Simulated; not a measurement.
# NbF6Li2O, a composed functional: a self-consistent calculation at fixed positions

Program: an electronic-structure code (development build), plane waves with its own PAW datasets. The cell is a crystal's, with a point defect. It was generated, and needn't be a real material.

## Input

Lengths are in Å, energies in eV and positions fractional. Keys for the starting density, mixing and convergence are left out.

```yaml
crystal:
  lattice:
    - [2.63552, 4.47902, 0.025824]
    - [-2.657456, 4.491685, -0.22692]
    - [0.235115, -0.108004, 4.77527]
  atoms:
    - { symbol: Nb, position: [0.969674, 0.008694, 0.012961] }
    - { symbol: F, position: [0.31837, 0.65325, 0.237455] }
    - { symbol: F, position: [0.984807, 0.33212, 0.263559] }
    - { symbol: F, position: [0.708714, 0.953944, 0.29257] }
    - { symbol: F, position: [0.973138, 0.667335, 0.721786] }
    - { symbol: F, position: [0.713747, 0.304599, 0.725622] }
    - { symbol: F, position: [0.307075, 0.017325, 0.744648] }
    - { symbol: Li, position: [0.319973, 0.316126, 0.501155] }
    - { symbol: Li, position: [0.629711, 0.719945, 0.525006] }
    - { symbol: O, position: [0.339756, 0.365637, 0.001506] }
kpoints:
  mp_grid: { grid: [4, 4, 4], shift: [0.0, 0.0, 0.0] }
magnetization:
  spin_polarized: false
scf:
  occupations: { method: tetrahedron }
  lower_state_search: "off"
hamiltonian:
  pseudopotentials: { kind: paw }
  xc:
    exchange: { pbe: { weight: 1.0, kappa: 0.711, mu: 0.1432 } }
    correlation: pbe
total_charge: -2
basis:
  ecutwfc: 420
```

## Result

- Free energy: -10260.3470 eV per cell, -1026.0347 eV per atom (its zero depends on the PAW datasets)
- Valence electrons: 69
- k-points at the start of the run: 36
- Spin: not polarised

Electrons near each atom are the smooth valence density's integral over a sphere (radii in Å: Nb 1.40, F 0.96, Li 1.40, O 0.95). The spheres may overlap, only waves up to 11 Å⁻¹ are summed, and the values aren't ionic charges.

| Atom | Electrons |
|---|---|
| Nb 1 | 11.54 |
| F 2 | 6.72 |
| F 3 | 6.76 |
| F 4 | 6.78 |
| F 5 | 6.76 |
| F 6 | 6.74 |
| F 7 | 6.74 |
| Li 8 | 3.14 |
| Li 9 | 3.65 |
| O 10 | 5.51 |

Long-wave Fourier components of the smooth valence density, as its integral over the cell times exp(-iG·r), in electrons:

| h k l | d, Å | Re | Im |
|---|---|---|---|
| 0 0 1 | 4.755 | 6.47 | -0.28 |
| 0 1 0 | 4.549 | 4.77 | -4.15 |
| 1 0 0 | 4.543 | 8.46 | -0.86 |
| 1 1 0 | 4.482 | 4.64 | 5.62 |
| 0 1 -1 | 3.476 | 2.74 | -5.00 |
| 1 0 1 | 3.389 | 5.29 | -5.49 |
| 1 1 -1 | 3.337 | 7.51 | 6.14 |
| 1 1 1 | 3.191 | 11.5 | 2.73 |
| 1 0 -1 | 3.190 | 6.05 | -4.55 |
| 0 1 1 | 3.126 | 6.07 | -2.68 |
| 1 -1 0 | 2.637 | 0.11 | 4.05 |
| 1 2 0 | 2.602 | -4.40 | -3.98 |
| 2 1 0 | 2.598 | -1.53 | 0.13 |
| 1 -1 1 | 2.407 | 30.6 | -0.95 |

This state isn't known to be the ground state.
